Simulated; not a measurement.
# Ir4Sb4Fe4, PBE: a self-consistent calculation at fixed positions

Program: an electronic-structure code (development build), plane waves with its own PAW datasets. The cell is a known structure type with other elements put in, at an estimated volume. It was generated, and needn't be a real material.

## Input

Lengths are in Å, energies in eV and positions fractional. Keys for the starting density, mixing and convergence are left out.

```yaml
crystal:
  lattice:
    - [6.439289, 0.0, 0.0]
    - [0.0, 6.439289, 0.0]
    - [0.0, 0.0, 6.439289]
  atoms:
    - { symbol: Ir, position: [0.0, 0.0, 0.0] }
    - { symbol: Ir, position: [0.5, 0.0, 0.5] }
    - { symbol: Ir, position: [0.5, 0.5, 0.0] }
    - { symbol: Ir, position: [0.0, 0.5, 0.5] }
    - { symbol: Sb, position: [0.374, 0.374, 0.374] }
    - { symbol: Sb, position: [0.126, 0.626, 0.874] }
    - { symbol: Sb, position: [0.874, 0.126, 0.626] }
    - { symbol: Sb, position: [0.626, 0.874, 0.126] }
    - { symbol: Fe, position: [0.62, 0.62, 0.62] }
    - { symbol: Fe, position: [0.88, 0.38, 0.12] }
    - { symbol: Fe, position: [0.12, 0.88, 0.38] }
    - { symbol: Fe, position: [0.38, 0.12, 0.88] }
kpoints:
  mp_grid: { grid: [3, 3, 3], shift: [0.5, 0.5, 0.5] }
magnetization:
  spin_polarized: false
scf:
  occupations: { method: fermi_dirac }
  lower_state_search: "off"
hamiltonian:
  pseudopotentials: { kind: paw }
  xc: pbe
basis:
  ecutwfc: 420
```

## Result

- Free energy: -91590.4729 eV per cell, -7632.5394 eV per atom (its zero depends on the PAW datasets)
- Energy extrapolated to zero smearing: -91589.9423 eV per cell
- Valence electrons: 192
- k-points at the start of the run: 4
- Spin: not polarised

Electrons near each atom are the smooth valence density's integral over a sphere (radii in Å: Ir 1.40, Sb 1.40, Fe 1.40). The spheres may overlap, only waves up to 11 Å⁻¹ are summed, and the values aren't ionic charges.

| Atom | Electrons |
|---|---|
| Ir 1 | 15.91 |
| Ir 2 | 15.91 |
| Ir 3 | 15.91 |
| Ir 4 | 15.91 |
| Sb 5 | 13.09 |
| Sb 6 | 13.09 |
| Sb 7 | 13.09 |
| Sb 8 | 13.09 |
| Fe 9 | 15.22 |
| Fe 10 | 15.22 |
| Fe 11 | 15.22 |
| Fe 12 | 15.22 |

Long-wave Fourier components of the smooth valence density, as its integral over the cell times exp(-iG·r), in electrons:

| h k l | d, Å | Re | Im |
|---|---|---|---|
| 0 1 1 | 4.553 | 0.00 | -4.08 |
| 0 1 -1 | 4.553 | 0.00 | -4.08 |
| 1 0 1 | 4.553 | 0.00 | -4.08 |
| 1 0 -1 | 4.553 | 0.00 | 4.08 |
| 1 1 0 | 4.553 | 0.00 | -4.08 |
| 1 -1 0 | 4.553 | 0.00 | -4.08 |
| 1 1 1 | 3.718 | 13.5 | -1.37 |
| 1 1 -1 | 3.718 | 13.5 | 1.37 |
| 1 -1 1 | 3.718 | 13.5 | 1.37 |
| 1 -1 -1 | 3.718 | 13.5 | -1.37 |
| 0 0 2 | 3.220 | 45.1 | 0.00 |
| 0 2 0 | 3.220 | 45.1 | 0.00 |
| 2 0 0 | 3.220 | 45.1 | 0.00 |
| 0 1 2 | 2.880 | 0.00 | 8.53 |

This state isn't known to be the ground state.
